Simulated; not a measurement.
# BaGd2CoO5, a composed functional: a self-consistent calculation at fixed positions

Program: an electronic-structure code (development build), plane waves with its own PAW datasets. The cell matches entry 2002134 of the Crystallography Open Database, at 1.011 times its volume per atom.

## Input

Lengths are in Å, energies in eV and positions fractional. Keys for the starting density, mixing and convergence are left out.

```yaml
crystal:
  lattice:
    - [-1.89185161, 2.94064998, 5.83111822]
    - [1.89185161, -2.94064998, 5.83111822]
    - [1.89185161, 2.94064998, -5.83111822]
  atoms:
    - { symbol: Ba, position: [0.0, 0.0, 0.0] }
    - { symbol: Gd, position: [0.7033, 0.2033, 0.5] }
    - { symbol: Gd, position: [0.2967, 0.7967, 0.5] }
    - { symbol: Co, position: [0.5, 0.5, 0.0] }
    - { symbol: O, position: [0.5, 0.0, 0.5] }
    - { symbol: O, position: [0.109, 0.351, 0.758] }
    - { symbol: O, position: [0.593, 0.351, 0.242] }
    - { symbol: O, position: [0.891, 0.649, 0.242] }
    - { symbol: O, position: [0.407, 0.649, 0.758] }
kpoints:
  mp_grid: { grid: [4, 5, 6], shift: [0.0, 0.0, 0.5] }
magnetization:
  spin_polarized: false
scf:
  occupations: { method: gaussian, width: 0.011 }
  lower_state_search: "off"
hamiltonian:
  pseudopotentials: { kind: paw }
  xc: { exchange: { rpbe: 0.86, slater: 0.14 }, correlation: pbe }
basis:
  ecutwfc: 420
```

## Result

- Free energy: -32472.8898 eV per cell, -3608.0989 eV per atom (its zero depends on the PAW datasets)
- Energy extrapolated to zero smearing: -32472.8889 eV per cell
- Valence electrons: 93
- k-points at the start of the run: 60
- Spin: not polarised

Electrons near each atom are the smooth valence density's integral over a sphere (radii in Å: Ba 1.40, Gd 1.40, Co 1.39, O 0.95). The spheres may overlap, only waves up to 11 Å⁻¹ are summed, and the values aren't ionic charges.

| Atom | Electrons |
|---|---|
| Ba 1 | 7.36 |
| Gd 2 | 15.97 |
| Gd 3 | 15.97 |
| Co 4 | 16.93 |
| O 5 | 5.72 |
| O 6 | 5.61 |
| O 7 | 5.61 |
| O 8 | 5.61 |
| O 9 | 5.61 |

Long-wave Fourier components of the smooth valence density, as its integral over the cell times exp(-iG·r), in electrons:

| h k l | d, Å | Re | Im |
|---|---|---|---|
| 1 1 -1 | 5.831 | -3.66 | 0.00 |
| 0 1 -1 | 5.251 | -23.1 | 0.00 |
| 1 0 0 | 5.251 | -23.1 | 0.00 |
| 0 1 0 | 3.599 | -8.92 | 0.00 |
| 1 0 -1 | 3.599 | -8.92 | 0.00 |
| 1 2 -2 | 3.243 | 4.48 | 0.00 |
| 2 1 -1 | 3.243 | 4.48 | 0.00 |
| 0 0 1 | 3.182 | -9.29 | 0.00 |
| 1 -1 0 | 3.182 | -9.29 | 0.00 |
| 1 -1 1 | 2.941 | 23.0 | 0.00 |
| 2 2 -2 | 2.916 | 13.4 | 0.00 |
| 0 2 -1 | 2.793 | 27.0 | 0.00 |
| 1 1 0 | 2.793 | 27.0 | 0.00 |
| 1 1 -2 | 2.793 | 27.0 | 0.00 |

This state isn't known to be the ground state.
